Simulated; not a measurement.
# Zn, a composed functional: a self-consistent calculation at fixed positions

Program: an electronic-structure code (development build), plane waves with its own PAW datasets. The cell is a known structure type with other elements put in, at an estimated volume. It was generated, and needn't be a real material.

## Input

Lengths are in Å, energies in eV and positions fractional. Keys for the starting density, mixing and convergence are left out.

```yaml
crystal:
  lattice:
    - [-1.605373, 1.605373, 1.605373]
    - [1.605373, -1.605373, 1.605373]
    - [1.605373, 1.605373, -1.605373]
  atoms:
    - { symbol: Zn, position: [0.0, 0.0, 0.0] }
kpoints:
  mp_grid: { grid: [8, 8, 8], shift: [0.5, 0.5, 0.5] }
magnetization:
  spin_polarized: false
scf:
  occupations: { method: fermi_dirac }
  lower_state_search: "off"
hamiltonian:
  pseudopotentials: { kind: paw }
  xc:
    exchange: { pbe: { weight: 1.0, kappa: 0.867, mu: 0.2094 } }
    correlation: pbe
basis:
  ecutwfc: 420
```

## Result

- Free energy: -3315.2141 eV per cell, -3315.2141 eV per atom (its zero depends on the PAW datasets)
- Energy extrapolated to zero smearing: -3315.2055 eV per cell
- Valence electrons: 12
- k-points at the start of the run: 26
- Spin: not polarised

Electrons near each atom are the smooth valence density's integral over a sphere (radii in Å: Zn 1.40). The spheres may overlap, only waves up to 11 Å⁻¹ are summed, and the values aren't ionic charges.

| Atom | Electrons |
|---|---|
| Zn 1 | 11.14 |

Long-wave Fourier components of the smooth valence density, as its integral over the cell times exp(-iG·r), in electrons:

| h k l | d, Å | Re | Im |
|---|---|---|---|
| 0 0 1 | 2.270 | 7.01 | 0.00 |
| 0 1 0 | 2.270 | 7.01 | 0.00 |
| 0 1 -1 | 2.270 | 7.01 | 0.00 |
| 1 0 0 | 2.270 | 7.01 | 0.00 |
| 1 0 -1 | 2.270 | 7.01 | 0.00 |
| 1 -1 0 | 2.270 | 7.01 | 0.00 |
| 1 1 -1 | 1.605 | 5.23 | 0.00 |
| 1 -1 1 | 1.605 | 5.23 | 0.00 |
| 1 -1 -1 | 1.605 | 5.23 | 0.00 |
| 0 1 1 | 1.311 | 4.13 | 0.00 |
| 0 1 -2 | 1.311 | 4.13 | 0.00 |
| 0 2 -1 | 1.311 | 4.13 | 0.00 |
| 1 0 1 | 1.311 | 4.13 | 0.00 |
| 1 0 -2 | 1.311 | 4.13 | 0.00 |

This state isn't known to be the ground state.
